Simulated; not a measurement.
# Ag2H2Sr, PBE: a self-consistent calculation at fixed positions

Program: an electronic-structure code (development build), plane waves with its own PAW datasets. The cell is a known structure type with other elements put in, then strained and with its atoms displaced. It was generated, and needn't be a real material.

## Input

Lengths are in Å, energies in eV and positions fractional. Keys for the starting density, mixing and convergence are left out.

```yaml
crystal:
  lattice:
    - [2.201373, 3.795823, 0.003871]
    - [-2.192983, 3.790979, 0.005256]
    - [-0.001481, 0.005636, 4.698759]
  atoms:
    - { symbol: Ag, position: [0.319064, 0.344456, 0.462765] }
    - { symbol: Ag, position: [0.648271, 0.666758, 0.539176] }
    - { symbol: H, position: [0.297116, 0.343462, 0.102843] }
    - { symbol: H, position: [0.656618, 0.654883, 0.884638] }
    - { symbol: Sr, position: [0.008225, 0.040774, 0.982731] }
kpoints:
  mp_grid: { grid: [5, 5, 4], shift: [0.5, 0.0, 0.0] }
magnetization:
  spin_polarized: false
scf:
  occupations: { method: fermi_dirac }
  lower_state_search: "off"
hamiltonian:
  pseudopotentials: { kind: paw }
  xc: pbe
basis:
  ecutwfc: 420
```

## Result

- Free energy: -18756.6643 eV per cell, -3751.3329 eV per atom (its zero depends on the PAW datasets)
- Energy extrapolated to zero smearing: -18756.6359 eV per cell
- Valence electrons: 50
- k-points at the start of the run: 51
- Spin: not polarised

Electrons near each atom are the smooth valence density's integral over a sphere (radii in Å: Ag 1.40, H 0.66, Sr 1.40). The spheres may overlap, only waves up to 11 Å⁻¹ are summed, and the values aren't ionic charges.

| Atom | Electrons |
|---|---|
| Ag 1 | 18.33 |
| Ag 2 | 18.38 |
| H 3 | 0.67 |
| H 4 | 0.70 |
| Sr 5 | 8.07 |

Long-wave Fourier components of the smooth valence density, as its integral over the cell times exp(-iG·r), in electrons:

| h k l | d, Å | Re | Im |
|---|---|---|---|
| 0 0 1 | 4.699 | -22.6 | 1.00 |
| 1 0 0 | 3.806 | -9.64 | -1.95 |
| 0 1 0 | 3.799 | -10.7 | -0.97 |
| 1 1 0 | 3.793 | -8.54 | -2.81 |
| 1 0 1 | 2.958 | 10.5 | 0.72 |
| 0 1 1 | 2.957 | 10.9 | -1.05 |
| 1 0 -1 | 2.957 | 22.2 | 1.22 |
| 1 1 1 | 2.955 | 21.0 | 0.15 |
| 0 1 -1 | 2.952 | 22.2 | -2.12 |
| 1 1 -1 | 2.948 | 8.59 | -1.56 |
| 0 0 2 | 2.349 | 21.4 | 0.49 |
| 1 -1 0 | 2.197 | 22.4 | 3.30 |
| 2 1 0 | 2.194 | 22.1 | 2.48 |
| 1 2 0 | 2.190 | 22.1 | -0.74 |

This state isn't known to be the ground state.
